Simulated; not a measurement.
# GdS2Na, r2SCAN: a self-consistent calculation at fixed positions

Program: an electronic-structure code (development build), plane waves with its own PAW datasets. The cell is strained, with displaced atoms. It was generated, and needn't be a real material.

## Input

Lengths are in Å, energies in eV and positions fractional. Keys for the starting density, mixing and convergence are left out.

```yaml
crystal:
  lattice:
    - [3.985587, 0.031071, 0.028689]
    - [-1.965885, 3.355103, 0.075364]
    - [0.029549, -2.075623, 6.470799]
  atoms:
    - { symbol: Gd, position: [0.917875, 0.951069, 0.989696] }
    - { symbol: S, position: [0.258775, 0.517875, 0.783496] }
    - { symbol: S, position: [0.678818, 0.428646, 0.270883] }
    - { symbol: Na, position: [0.535069, 0.004008, 0.524038] }
kpoints:
  mp_grid: { grid: [5, 6, 3], shift: [0.5, 0.5, 0.5] }
magnetization:
  spin_polarized: false
scf:
  occupations: { method: fermi_dirac }
  lower_state_search: standard
hamiltonian:
  pseudopotentials: { kind: paw }
  xc: r2scan
basis:
  ecutwfc: 500
```

## Result

- Free energy: -12645.7056 eV per cell, -3161.4264 eV per atom (its zero depends on the PAW datasets)
- Energy extrapolated to zero smearing: -12645.6198 eV per cell
- Valence electrons: 39
- k-points at the start of the run: 45
- Spin: not polarised

Electrons near each atom are the smooth valence density's integral over a sphere (radii in Å: Gd 1.40, S 1.32, Na 1.40). The spheres may overlap, only waves up to 11 Å⁻¹ are summed, and the values aren't ionic charges.

| Atom | Electrons |
|---|---|
| Gd 1 | 15.84 |
| S 2 | 5.53 |
| S 3 | 5.33 |
| Na 4 | 8.38 |

Long-wave Fourier components of the smooth valence density, as the integral over the cell of the density times exp(-iG·r), in electrons:

| h k l | d, Å | Re | Im |
|---|---|---|---|
| 0 0 1 | 6.523 | 7.80 | 2.11 |
| 1 0 0 | 3.423 | 1.60 | 6.91 |
| 1 -1 0 | 3.365 | 4.17 | 3.76 |
| 0 1 -1 | 3.289 | 5.48 | 2.37 |
| 0 0 2 | 3.262 | 11.9 | 1.50 |
| 0 1 0 | 3.236 | 11.7 | 2.23 |
| 1 0 -1 | 3.217 | 11.3 | 2.24 |
| 1 -1 1 | 3.203 | 11.1 | 1.55 |
| 1 0 1 | 2.874 | 19.3 | 3.25 |
| 1 -1 -1 | 2.815 | 21.0 | 2.07 |
| 0 1 -2 | 2.708 | 19.3 | 5.53 |
| 0 1 1 | 2.622 | 1.10 | 4.46 |
| 1 -1 2 | 2.551 | 2.79 | 6.02 |
| 1 0 -2 | 2.541 | 2.61 | 3.21 |

This state isn't known to be the ground state. Spin polarisation was switched off, and a magnetic state may lie much lower.
